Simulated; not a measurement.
# NiP, a composed functional: a self-consistent calculation at fixed positions

Program: an electronic-structure code (development build), plane waves with its own PAW datasets. The cell is a known structure type with other elements put in, at an estimated volume. It was generated, and needn't be a real material.

## Input

Lengths are in Å, energies in eV and positions fractional. Keys for the starting density, mixing and convergence are left out.

```yaml
crystal:
  lattice:
    - [0.0, 2.451002, 2.451002]
    - [2.451002, 0.0, 2.451002]
    - [2.451002, 2.451002, 0.0]
  atoms:
    - { symbol: Ni, position: [0.0, 0.0, 0.0] }
    - { symbol: P, position: [0.5, 0.5, 0.5] }
kpoints:
  mp_grid: { grid: [4, 4, 4], shift: [0, 0, 0] }
magnetization:
  spin_polarized: false
scf:
  occupations: { method: fermi_dirac, width: 0.0532 }
hamiltonian:
  pseudopotentials: { kind: paw }
  xc: { preset: r2scan0, exx: 0.085 }
basis:
  ecutwfc: 500
```

## Result

The hybrid ran on the mesh above. Its free energy and density were then corrected to a 6×6×6 mesh, by adding the change that an r2SCAN run showed between the two meshes.

- Free energy: -6603.2235 eV per cell, -3301.6117 eV per atom (its zero depends on the PAW datasets)
- Valence electrons: 23
- k-points at the start of the run: 8
- Spin: not polarised

Electrons near each atom are the smooth valence density's integral over a sphere (radii in Å: Ni 1.38, P 1.39). The spheres may overlap, only waves up to 11 Å⁻¹ are summed, and the values aren't ionic charges.

| Atom | Electrons |
|---|---|
| Ni 1 | 17.62 |
| P 2 | 4.56 |

Long-wave Fourier components of the smooth valence density, as the integral over the cell of the density times exp(-iG·r), in electrons:

| h k l | d, Å | Re | Im |
|---|---|---|---|
| 0 0 1 | 2.830 | 11.7 | 0.00 |
| 0 1 0 | 2.830 | 11.7 | 0.00 |
| 1 0 0 | 2.830 | 11.7 | 0.00 |
| 1 1 1 | 2.830 | 11.7 | 0.00 |
| 0 1 1 | 2.451 | 13.1 | 0.00 |
| 1 0 1 | 2.451 | 13.1 | 0.00 |
| 1 1 0 | 2.451 | 13.1 | 0.00 |
| 0 1 -1 | 1.733 | 9.20 | 0.00 |
| 1 0 -1 | 1.733 | 9.20 | 0.00 |
| 1 1 2 | 1.733 | 9.20 | 0.00 |
| 1 2 1 | 1.733 | 9.20 | 0.00 |
| 1 -1 0 | 1.733 | 9.20 | 0.00 |
| 2 1 1 | 1.733 | 9.20 | 0.00 |
| 0 1 2 | 1.478 | 7.91 | 0.00 |

This state isn't known to be the ground state. Spin polarisation was switched off, and a magnetic state may lie much lower.
